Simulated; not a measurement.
# Ga4Sr2, PBE: a self-consistent calculation at fixed positions

Program: an electronic-structure code (development build), plane waves with its own PAW datasets. The cell is a known structure type with other elements put in, then strained and with its atoms displaced. It was generated, and needn't be a real material.

## Input

Lengths are in Å, energies in eV and positions fractional. Keys for the starting density, mixing and convergence are left out.

```yaml
crystal:
  lattice:
    - [0.003789, 4.533304, -0.0185]
    - [4.549011, 0.003789, -0.053145]
    - [2.359208, 2.297372, -7.198238]
  atoms:
    - { symbol: Ga, position: [0.454533, 0.361584, 0.167474] }
    - { symbol: Ga, position: [0.192801, 0.684049, 0.67563] }
    - { symbol: Ga, position: [0.283166, 0.890033, 0.2967] }
    - { symbol: Ga, position: [0.525807, 0.522263, 0.840281] }
    - { symbol: Sr, position: [0.993092, 0.049559, 0.998815] }
    - { symbol: Sr, position: [0.759919, 0.275769, 0.495688] }
kpoints:
  mp_grid: { grid: [4, 4, 3], shift: [0.0, 0.0, 0.5] }
magnetization:
  spin_polarized: false
scf:
  occupations: { method: fermi_dirac }
  lower_state_search: "off"
hamiltonian:
  pseudopotentials: { kind: paw }
  xc: pbe
basis:
  ecutwfc: 420
```

## Result

- Free energy: -22221.3486 eV per cell, -3703.5581 eV per atom (its zero depends on the PAW datasets)
- Energy extrapolated to zero smearing: -22221.2925 eV per cell
- Valence electrons: 72
- k-points at the start of the run: 26
- Spin: not polarised

Electrons near each atom are the smooth valence density's integral over a sphere (radii in Å: Ga 1.40, Sr 1.40). The spheres may overlap, only waves up to 11 Å⁻¹ are summed, and the values aren't ionic charges.

| Atom | Electrons |
|---|---|
| Ga 1 | 12.37 |
| Ga 2 | 12.08 |
| Ga 3 | 12.26 |
| Ga 4 | 12.23 |
| Sr 5 | 8.12 |
| Sr 6 | 8.05 |

Long-wave Fourier components of the smooth valence density, as its integral over the cell times exp(-iG·r), in electrons:

| h k l | d, Å | Re | Im |
|---|---|---|---|
| 0 0 1 | 7.161 | 3.56 | -1.26 |
| 0 1 1 | 4.364 | -13.1 | -20.0 |
| 1 0 1 | 4.332 | -10.7 | 6.30 |
| 1 0 0 | 4.312 | -12.4 | -15.1 |
| 0 1 0 | 4.306 | -8.41 | 1.48 |
| 0 0 2 | 3.580 | -12.4 | -1.66 |
| 0 1 2 | 3.332 | 3.84 | -9.85 |
| 1 0 2 | 3.301 | 7.75 | 14.8 |
| 1 0 -1 | 3.274 | -1.34 | -3.53 |
| 0 1 -1 | 3.255 | 6.66 | 7.89 |
| 1 1 1 | 3.213 | -1.64 | 7.99 |
| 1 -1 0 | 3.208 | 0.22 | -9.59 |
| 1 1 2 | 2.956 | 15.0 | -0.25 |
| 1 -1 -1 | 2.940 | 33.3 | 0.89 |

This state isn't known to be the ground state.
